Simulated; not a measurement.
# Se4AsNb2, PBE +U: a self-consistent calculation at fixed positions

Program: an electronic-structure code (development build), plane waves with its own PAW datasets. The cell is a known structure type with other elements put in, then strained and with its atoms displaced. It was generated, and needn't be a real material.

## Input

Lengths are in Å, energies in eV and positions fractional. Keys for the starting density, mixing and convergence are left out.

```yaml
crystal:
  lattice:
    - [-0.059937, 3.58652, -0.098544]
    - [4.029793, -2.01724, 5.726303]
    - [3.247569, 0.103194, -5.812441]
  atoms:
    - { symbol: Se, position: [0.588659, 0.253527, 0.981745] }
    - { symbol: Se, position: [0.222252, 0.710854, 0.045315] }
    - { symbol: As, position: [0.012554, 0.014233, 0.991112] }
    - { symbol: Se, position: [0.941585, 0.833077, 0.532565] }
    - { symbol: Se, position: [0.112149, 0.215195, 0.4367] }
    - { symbol: Nb, position: [0.278392, 0.505476, 0.363771], spin: 1, spin_axis: [-0.47357, 0.76153, -0.44249] }
    - { symbol: Nb, position: [0.724895, 0.432117, 0.657648], spin: 1, spin_axis: [-0.5116, -0.20551, 0.83428] }
kpoints:
  mp_grid: { grid: [5, 3, 3], shift: [0.5, 0.0, 0.5] }
magnetization:
  noncollinear: true
  spin_orbit: false
scf:
  occupations: { method: fermi_dirac }
hamiltonian:
  pseudopotentials: { kind: paw }
  xc: pbe
  hubbard:
    projectors: all-electron-ortho-atomic
    sites: [{ species: Nb, l: d, u_eff: 3.96 }]
basis:
  ecutwfc: 420
```

## Result

- Free energy: -35829.0213 eV per cell, -5118.4316 eV per atom (its zero depends on the PAW datasets)
- Energy extrapolated to zero smearing: -35828.9852 eV per cell
- Valence electrons: 105
- k-points at the start of the run: 45
- Spin: spinor wavefunctions
- Total spin moment of the cell: about (0.0, 0.3, -0.4) μB

Electrons near each atom are the smooth valence density's integral over a sphere (radii in Å: Se 1.40, As 1.40, Nb 1.40). The spheres may overlap, only waves up to 11 Å⁻¹ are summed, and the values aren't ionic charges. The spin moments are the program's own, under a smooth weight round each atom that overlaps its neighbours', so an atom can show some of a neighbour's spin and they needn't add up to the total.

| Atom | Electrons | Spin moment (x, y, z), μB |
|---|---|---|
| Se 1 | 15.20 | 0.00, 0.00, 0.00 |
| Se 2 | 14.95 | 0.00, 0.04, -0.05 |
| As 3 | 14.01 | 0.00, 0.01, -0.01 |
| Se 4 | 14.99 | 0.00, -0.01, 0.01 |
| Se 5 | 15.70 | 0.00, 0.01, -0.01 |
| Nb 6 | 11.49 | -0.04, 0.70, -0.84 |
| Nb 7 | 11.43 | 0.04, -0.55, 0.66 |

Eigenvalues of the Hubbard occupation matrices (spin and orbital together):

- Nb 6 4d: 0.14 0.20 0.22 0.28 0.32 0.35 0.37 0.72 0.78 0.82
- Nb 7 4d: 0.13 0.21 0.23 0.27 0.33 0.41 0.45 0.45 0.85 0.87

Long-wave Fourier components of the smooth valence density, as its integral over the cell times exp(-iG·r), in electrons:

| h k l | d, Å | Re | Im |
|---|---|---|---|
| 0 1 0 | 6.253 | -1.04 | -7.22 |
| 0 0 1 | 6.003 | 0.92 | -3.40 |
| 0 1 -1 | 5.744 | 10.3 | -0.95 |
| 0 1 1 | 3.619 | 10.1 | 2.20 |
| 1 -1 0 | 3.495 | 10.7 | -9.27 |
| 0 2 -1 | 3.450 | 7.46 | -18.6 |
| 1 0 0 | 3.392 | 20.0 | -9.58 |
| 0 1 -2 | 3.323 | 0.73 | -1.20 |
| 1 -1 1 | 3.199 | -6.17 | -10.1 |
| 0 2 0 | 3.127 | -15.0 | 3.29 |
| 1 0 -1 | 3.108 | 4.34 | 0.25 |
| 0 0 2 | 3.001 | 43.9 | 1.66 |
| 1 -2 1 | 2.877 | 26.2 | 14.4 |
| 0 2 -2 | 2.872 | -31.9 | -3.50 |

This state isn't known to be the ground state.
